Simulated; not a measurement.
# Pr4GeAs3, PBEsol: a self-consistent calculation at fixed positions

Program: an electronic-structure code (development build), plane waves with its own PAW datasets. The cell is a crystal's, with a point defect. It was generated, and needn't be a real material.

## Input

Lengths are in Å, energies in eV and positions fractional. Keys for the starting density, mixing and convergence are left out.

```yaml
crystal:
  lattice:
    - [-2.835566, 2.8494, 5.743806]
    - [2.996338, -2.936726, 5.867855]
    - [2.95562, 2.932731, 0.018362]
  atoms:
    - { symbol: Pr, position: [0.968069, 0.008955, 0.995654] }
    - { symbol: Pr, position: [0.000717, 0.517431, 0.486679] }
    - { symbol: Pr, position: [0.531466, 0.95326, 0.51096] }
    - { symbol: Pr, position: [0.529492, 0.498604, 0.972934] }
    - { symbol: Ge, position: [0.234106, 0.219844, 0.978589] }
    - { symbol: As, position: [0.213404, 0.727108, 0.49761] }
    - { symbol: As, position: [0.739695, 0.225486, 0.548719] }
    - { symbol: As, position: [0.749737, 0.728109, 0.020075] }
kpoints:
  mp_grid: { grid: [3, 3, 4], shift: [0.5, 0.0, 0.0] }
magnetization:
  spin_polarized: false
scf:
  occupations: { method: fermi_dirac }
hamiltonian:
  pseudopotentials: { kind: paw }
  xc: pbesol
basis:
  ecutwfc: 420
```

## Result

- Free energy: -46064.6607 eV per cell, -5758.0826 eV per atom (its zero depends on the PAW datasets)
- Energy extrapolated to zero smearing: -46063.9031 eV per cell
- Valence electrons: 111
- k-points at the start of the run: 19
- Spin: not polarised

Electrons near each atom are the smooth valence density's integral over a sphere (radii in Å: Pr 1.40, Ge 1.40, As 1.40). The spheres may overlap, only waves up to 11 Å⁻¹ are summed, and the values aren't ionic charges.

| Atom | Electrons |
|---|---|
| Pr 1 | 10.55 |
| Pr 2 | 10.62 |
| Pr 3 | 10.50 |
| Pr 4 | 10.50 |
| Ge 5 | 12.93 |
| As 6 | 14.32 |
| As 7 | 14.36 |
| As 8 | 14.50 |

Long-wave Fourier components of the smooth valence density, as its integral over the cell times exp(-iG·r), in electrons:

| h k l | d, Å | Re | Im |
|---|---|---|---|
| 0 1 0 | 6.801 | 0.27 | 4.57 |
| 1 0 0 | 6.611 | 3.71 | 7.38 |
| 1 1 0 | 5.804 | 0.05 | 2.22 |
| 0 0 1 | 4.163 | -0.40 | 4.98 |
| 1 -1 0 | 4.106 | -0.15 | 0.81 |
| 0 1 1 | 3.569 | 7.11 | -2.03 |
| 1 2 0 | 3.542 | -2.88 | -4.52 |
| 0 1 -1 | 3.533 | -5.49 | -4.14 |
| 1 0 -1 | 3.525 | 0.17 | 4.30 |
| 1 0 1 | 3.521 | -1.97 | 0.08 |
| 2 1 0 | 3.460 | 0.82 | 5.07 |
| 0 2 0 | 3.401 | -16.1 | -11.7 |
| 1 1 1 | 3.397 | -15.3 | -6.59 |
| 1 1 -1 | 3.369 | -15.0 | -15.5 |

This state isn't known to be the ground state.
